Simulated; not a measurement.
# Mn2F6Cr2, PBE: a self-consistent calculation at fixed positions

Program: an electronic-structure code (development build), plane waves with its own PAW datasets. The cell is a known structure type with other elements put in, at an estimated volume. It was generated, and needn't be a real material.

## Input

Lengths are in Å, energies in eV and positions fractional. Keys for the starting density, mixing and convergence are left out.

```yaml
crystal:
  lattice:
    - [3.610582, 0.0, 0.0]
    - [0.0, 3.610582, 0.0]
    - [0.0, 0.0, 7.221164]
  symmetry: { detect: false, time_reversal: true }
  atoms:
    - { symbol: Mn, position: [0.5, 0.5, 0.25], spin: 4.5 }
    - { symbol: Mn, position: [0.5, 0.5, 0.75], spin: 4.5 }
    - { symbol: F, position: [0.5, 0.5, 0.0] }
    - { symbol: F, position: [0.5, 0.5, 0.5] }
    - { symbol: F, position: [0.0, 0.5, 0.25] }
    - { symbol: F, position: [0.0, 0.5, 0.75] }
    - { symbol: F, position: [0.5, 0.0, 0.25] }
    - { symbol: F, position: [0.5, 0.0, 0.75] }
    - { symbol: Cr, position: [0.0, 0.0, 0.0], spin: 3.0 }
    - { symbol: Cr, position: [0.0, 0.0, 0.5], spin: 3.0 }
kpoints:
  mp_grid: { grid: [5, 5, 3], shift: [0.5, 0.5, 0.0] }
magnetization:
  spin_polarized: true
  magnetic_field: 55.62
scf:
  occupations: { method: fermi_dirac }
  lower_state_search: standard
hamiltonian:
  pseudopotentials: { kind: paw }
  xc: pbe
basis:
  ecutwfc: 420
```

## Result

- Free energy: -19394.1173 eV per cell, -1939.4117 eV per atom (its zero depends on the PAW datasets)
- Energy extrapolated to zero smearing: -19394.0329 eV per cell
- Valence electrons: 100
- k-points at the start of the run: 38
- Spin: collinear
- Total spin moment of the cell: about 3.6 μB

Electrons near each atom are the smooth valence density's integral over a sphere (radii in Å: Mn 1.40, F 0.96, Cr 1.40). The spheres may overlap, only waves up to 11 Å⁻¹ are summed, and the values aren't ionic charges. The spin moments are the program's own, from other spheres that don't overlap.

| Atom | Electrons | Spin moment, μB |
|---|---|---|
| Mn 1 | 17.06 | -2.53 |
| Mn 2 | 17.06 | -2.53 |
| F 3 | 6.88 | -0.03 |
| F 4 | 6.88 | -0.03 |
| F 5 | 6.88 | -0.02 |
| F 6 | 6.88 | -0.02 |
| F 7 | 6.88 | -0.02 |
| F 8 | 6.88 | -0.02 |
| Cr 9 | 12.98 | 4.19 |
| Cr 10 | 12.98 | 4.19 |

Long-wave Fourier components of the smooth valence density, as its integral over the cell times exp(-iG·r), in electrons:

| h k l | d, Å | Re | Im |
|---|---|---|---|
| 0 0 2 | 3.611 | -13.6 | 0.00 |
| 0 1 0 | 3.611 | -13.6 | 0.00 |
| 1 0 0 | 3.611 | -13.6 | 0.00 |
| 0 1 2 | 2.553 | 26.0 | 0.00 |
| 0 1 -2 | 2.553 | 26.0 | 0.00 |
| 1 0 2 | 2.553 | 26.0 | 0.00 |
| 1 0 -2 | 2.553 | 26.0 | 0.00 |
| 1 1 0 | 2.553 | 26.0 | 0.00 |
| 1 -1 0 | 2.553 | 26.0 | 0.00 |
| 1 1 2 | 2.085 | 23.5 | 0.00 |
| 1 1 -2 | 2.085 | 23.5 | 0.00 |
| 1 -1 2 | 2.085 | 23.5 | 0.00 |
| 1 -1 -2 | 2.085 | 23.5 | 0.00 |
| 0 0 4 | 1.805 | 47.1 | 0.00 |

This state isn't known to be the ground state.
